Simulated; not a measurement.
# Ag4Hg4Br4S4, a composed functional: a self-consistent calculation at fixed positions

Program: an electronic-structure code (development build), plane waves with its own PAW datasets. The cell is a known structure type with other elements put in, then strained and with its atoms displaced. It was generated, and needn't be a real material.

## Input

Lengths are in Å, energies in eV and positions fractional. Keys for the starting density, mixing and convergence are left out.

```yaml
crystal:
  lattice:
    - [9.617423, 0.024914, 0.005977]
    - [0.011399, 4.372455, 0.011322]
    - [0.005795, 0.023992, 9.266348]
  atoms:
    - { symbol: Ag, position: [0.068379, 0.989481, 0.203971] }
    - { symbol: Ag, position: [0.43246, 0.000341, 0.201346] }
    - { symbol: Ag, position: [0.569858, 0.001503, 0.799664] }
    - { symbol: Ag, position: [0.933974, 0.991317, 0.793758] }
    - { symbol: Hg, position: [0.002152, 0.501587, 0.500711] }
    - { symbol: Hg, position: [0.503732, 0.501486, 0.500069] }
    - { symbol: Br, position: [0.250853, 0.991701, 0.473868] }
    - { symbol: Br, position: [0.754586, 0.005244, 0.523335] }
    - { symbol: Br, position: [0.252969, 0.990549, 0.993255] }
    - { symbol: Br, position: [0.752231, 0.993073, 0.008306] }
    - { symbol: Hg, position: [0.251508, 0.513157, 0.758196] }
    - { symbol: Hg, position: [0.757007, 0.494006, 0.241369] }
    - { symbol: S, position: [0.020255, 0.504463, 0.737179] }
    - { symbol: S, position: [0.478717, 0.500144, 0.743574] }
    - { symbol: S, position: [0.518557, 0.497517, 0.263165] }
    - { symbol: S, position: [0.984091, 0.485346, 0.258698] }
kpoints:
  mp_grid: { grid: [2, 4, 2], shift: [0.0, 0.5, 0.0] }
magnetization:
  spin_polarized: false
scf:
  occupations: { method: gaussian, width: 0.0432 }
  lower_state_search: "off"
hamiltonian:
  pseudopotentials: { kind: paw }
  xc: { exchange: rpbe, correlation: lyp }
basis:
  ecutwfc: 420
```

## Result

- Free energy: -100420.7678 eV per cell, -6276.2980 eV per atom (its zero depends on the PAW datasets)
- Energy extrapolated to zero smearing: -100420.7678 eV per cell
- Valence electrons: 208
- k-points at the start of the run: 8
- Spin: not polarised

Electrons near each atom are the smooth valence density's integral over a sphere (radii in Å: Ag 1.40, Hg 1.40, Br 1.40, S 1.32). The spheres may overlap, only waves up to 11 Å⁻¹ are summed, and the values aren't ionic charges.

| Atom | Electrons |
|---|---|
| Ag 1 | 18.14 |
| Ag 2 | 18.13 |
| Ag 3 | 18.11 |
| Ag 4 | 18.13 |
| Hg 5 | 18.87 |
| Hg 6 | 18.85 |
| Br 7 | 6.11 |
| Br 8 | 6.10 |
| Br 9 | 6.16 |
| Br 10 | 6.15 |
| Hg 11 | 18.89 |
| Hg 12 | 18.84 |
| S 13 | 5.83 |
| S 14 | 5.79 |
| S 15 | 5.76 |
| S 16 | 5.83 |

Long-wave Fourier components of the smooth valence density, as its integral over the cell times exp(-iG·r), in electrons:

| h k l | d, Å | Re | Im |
|---|---|---|---|
| 1 0 0 | 9.617 | 0.93 | -0.09 |
| 0 0 1 | 9.266 | -16.0 | -0.04 |
| 1 0 1 | 6.677 | 8.48 | -0.78 |
| 1 0 -1 | 6.669 | -10.4 | 0.40 |
| 2 0 0 | 4.809 | 38.8 | 0.51 |
| 0 0 2 | 4.633 | -49.9 | -0.25 |
| 0 1 0 | 4.372 | 1.52 | 2.94 |
| 2 0 1 | 4.270 | -20.9 | 0.99 |
| 2 0 -1 | 4.266 | -23.0 | 0.80 |
| 1 0 2 | 4.176 | -8.81 | -0.84 |
| 1 0 -2 | 4.172 | 6.08 | 1.52 |
| 1 1 0 | 3.988 | 2.05 | 1.57 |
| 1 -1 0 | 3.973 | -2.77 | -1.58 |
| 0 1 1 | 3.962 | 44.6 | 0.44 |

This state isn't known to be the ground state.
